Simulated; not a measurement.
# Sn2Cd2S8Li4, PBE: a self-consistent calculation at fixed positions

Program: an electronic-structure code (development build), plane waves with its own PAW datasets. The cell is disordered. It was generated, and needn't be a real material.

## Input

Lengths are in Å, energies in eV and positions fractional. Keys for the starting density, mixing and convergence are left out.

```yaml
crystal:
  lattice:
    - [9.038645, -1.6062, 0.365919]
    - [-0.295956, 5.350047, -1.928117]
    - [0.49669, 1.146244, 7.532654]
  atoms:
    - { symbol: Sn, position: [0.83843, 0.468684, 0.012525] }
    - { symbol: Sn, position: [0.401045, 0.097551, 0.007829] }
    - { symbol: Cd, position: [0.853031, 0.895543, 0.452382] }
    - { symbol: Cd, position: [0.58226, 0.419884, 0.349325] }
    - { symbol: S, position: [0.028505, 0.352231, 0.663848] }
    - { symbol: S, position: [0.118454, 0.841921, 0.764381] }
    - { symbol: S, position: [0.899987, 0.391888, 0.368489] }
    - { symbol: S, position: [0.414756, 0.14903, 0.630848] }
    - { symbol: S, position: [0.560886, 0.557763, 0.899817] }
    - { symbol: S, position: [0.195277, 0.401902, 0.346854] }
    - { symbol: S, position: [0.714237, 0.291573, 0.655677] }
    - { symbol: S, position: [0.64667, 0.945606, 0.161813] }
    - { symbol: Li, position: [0.960259, 0.030188, 0.075465] }
    - { symbol: Li, position: [0.174789, 0.871916, 0.28466] }
    - { symbol: Li, position: [0.199169, 0.455372, 0.978041] }
    - { symbol: Li, position: [0.373593, 0.641049, 0.648224] }
kpoints:
  mp_grid: { grid: [2, 4, 3], shift: [0.5, 0.0, 0.0] }
magnetization:
  spin_polarized: false
scf:
  occupations: { method: fermi_dirac }
  lower_state_search: "off"
hamiltonian:
  pseudopotentials: { kind: paw }
  xc: pbe
basis:
  ecutwfc: 420
```

## Result

- Free energy: -36592.0704 eV per cell, -2287.0044 eV per atom (its zero depends on the PAW datasets)
- Energy extrapolated to zero smearing: -36591.9577 eV per cell
- Valence electrons: 128
- k-points at the start of the run: 12
- Spin: not polarised

Electrons near each atom are the smooth valence density's integral over a sphere (radii in Å: Sn 1.40, Cd 1.40, S 1.32, Li 1.40). The spheres may overlap, only waves up to 11 Å⁻¹ are summed, and the values aren't ionic charges.

| Atom | Electrons |
|---|---|
| Sn 1 | 11.99 |
| Sn 2 | 11.98 |
| Cd 3 | 18.54 |
| Cd 4 | 18.57 |
| S 5 | 5.01 |
| S 6 | 5.01 |
| S 7 | 5.08 |
| S 8 | 5.03 |
| S 9 | 5.04 |
| S 10 | 5.05 |
| S 11 | 5.03 |
| S 12 | 5.03 |
| Li 13 | 2.44 |
| Li 14 | 2.32 |
| Li 15 | 2.37 |
| Li 16 | 2.39 |

Long-wave Fourier components of the smooth valence density, as the integral over the cell of the density times exp(-iG·r), in electrons:

| h k l | d, Å | Re | Im |
|---|---|---|---|
| 1 0 0 | 8.939 | -4.53 | 24.0 |
| 0 0 1 | 7.483 | -9.14 | -14.9 |
| 1 0 1 | 5.835 | 5.74 | -6.94 |
| 1 0 -1 | 5.645 | -22.2 | -17.5 |
| 0 1 0 | 5.449 | -9.17 | -14.7 |
| 1 -1 0 | 5.183 | 7.80 | -23.6 |
| 0 1 -1 | 4.850 | 0.50 | -8.82 |
| 1 -1 1 | 4.712 | -23.0 | -22.0 |
| 2 0 0 | 4.469 | 3.83 | 12.0 |
| 1 1 0 | 4.257 | 3.60 | 4.96 |
| 0 1 1 | 4.063 | -4.36 | 0.97 |
| 1 1 -1 | 3.922 | -23.9 | -17.4 |
| 1 -1 -1 | 3.919 | -17.1 | 1.30 |
| 2 -1 0 | 3.899 | 0.19 | 28.6 |

This state isn't known to be the ground state.
